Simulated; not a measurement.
# O6Ga2Sn2, r2SCAN: a self-consistent calculation at fixed positions

Program: an electronic-structure code (development build), plane waves with its own PAW datasets. The cell is a known structure type with other elements put in, at an estimated volume, with no exact symmetry. It was generated, and needn't be a real material.

## Input

Lengths are in Å, energies in eV and positions fractional. Keys for the starting density, mixing and convergence are left out.

```yaml
crystal:
  lattice:
    - [1.60797549, 2.8724764, 0.01236238]
    - [-1.6891148, 2.91932245, 0.0289997]
    - [-0.06051419, 0.08685603, 12.14067039]
  atoms:
    - { symbol: O, position: [0.332692, 0.304388, 0.084246] }
    - { symbol: O, position: [0.7137, 0.630619, 0.59761] }
    - { symbol: O, position: [0.360234, 0.377862, 0.409436] }
    - { symbol: O, position: [0.528059, 0.710119, 0.906792] }
    - { symbol: O, position: [0.024293, 0.958811, 0.244592] }
    - { symbol: O, position: [0.975351, 0.028502, 0.748776] }
    - { symbol: Ga, position: [0.277801, 0.336377, 0.27945] }
    - { symbol: Ga, position: [0.648094, 0.638014, 0.749764] }
    - { symbol: Sn, position: [0.053655, 0.971965, 0.02925] }
    - { symbol: Sn, position: [0.931912, 0.998301, 0.515961] }
kpoints:
  mp_grid: { grid: [6, 6, 2], shift: [0.0, 0.5, 0.5] }
magnetization:
  spin_polarized: false
scf:
  occupations: { method: fermi_dirac }
  lower_state_search: "off"
hamiltonian:
  pseudopotentials: { kind: paw }
  xc: r2scan
basis:
  ecutwfc: 500
```

## Result

- Free energy: -23066.4836 eV per cell, -2306.6484 eV per atom (its zero depends on the PAW datasets)
- Energy extrapolated to zero smearing: -23066.4461 eV per cell
- Valence electrons: 90
- k-points at the start of the run: 36
- Spin: not polarised

Electrons near each atom are the smooth valence density's integral over a sphere (radii in Å: O 0.95, Ga 1.40, Sn 1.40). The spheres may overlap, only waves up to 11 Å⁻¹ are summed, and the values aren't ionic charges.

| Atom | Electrons |
|---|---|
| O 1 | 5.86 |
| O 2 | 5.87 |
| O 3 | 5.93 |
| O 4 | 5.72 |
| O 5 | 5.78 |
| O 6 | 5.84 |
| Ga 7 | 13.54 |
| Ga 8 | 13.30 |
| Sn 9 | 12.65 |
| Sn 10 | 12.54 |

Long-wave Fourier components of the smooth valence density, as its integral over the cell times exp(-iG·r), in electrons:

| h k l | d, Å | Re | Im |
|---|---|---|---|
| 0 0 1 | 12.139 | -2.13 | -0.33 |
| 0 0 2 | 6.070 | -1.69 | -2.69 |
| 0 0 3 | 4.046 | 4.95 | -3.99 |
| 0 0 4 | 3.035 | 26.2 | -13.8 |
| 0 1 0 | 2.900 | 5.36 | 1.22 |
| 1 1 0 | 2.895 | 9.85 | -0.71 |
| 1 0 0 | 2.830 | 6.07 | -3.11 |
| 0 1 1 | 2.830 | -16.2 | 0.95 |
| 1 1 1 | 2.825 | 24.6 | -2.62 |
| 0 1 -1 | 2.810 | 23.3 | 4.13 |
| 1 1 -1 | 2.807 | -20.7 | -11.0 |
| 1 0 -1 | 2.757 | 22.1 | -2.54 |
| 1 0 1 | 2.756 | -25.6 | -11.7 |
| 0 1 2 | 2.632 | 13.3 | -4.97 |

This state isn't known to be the ground state.
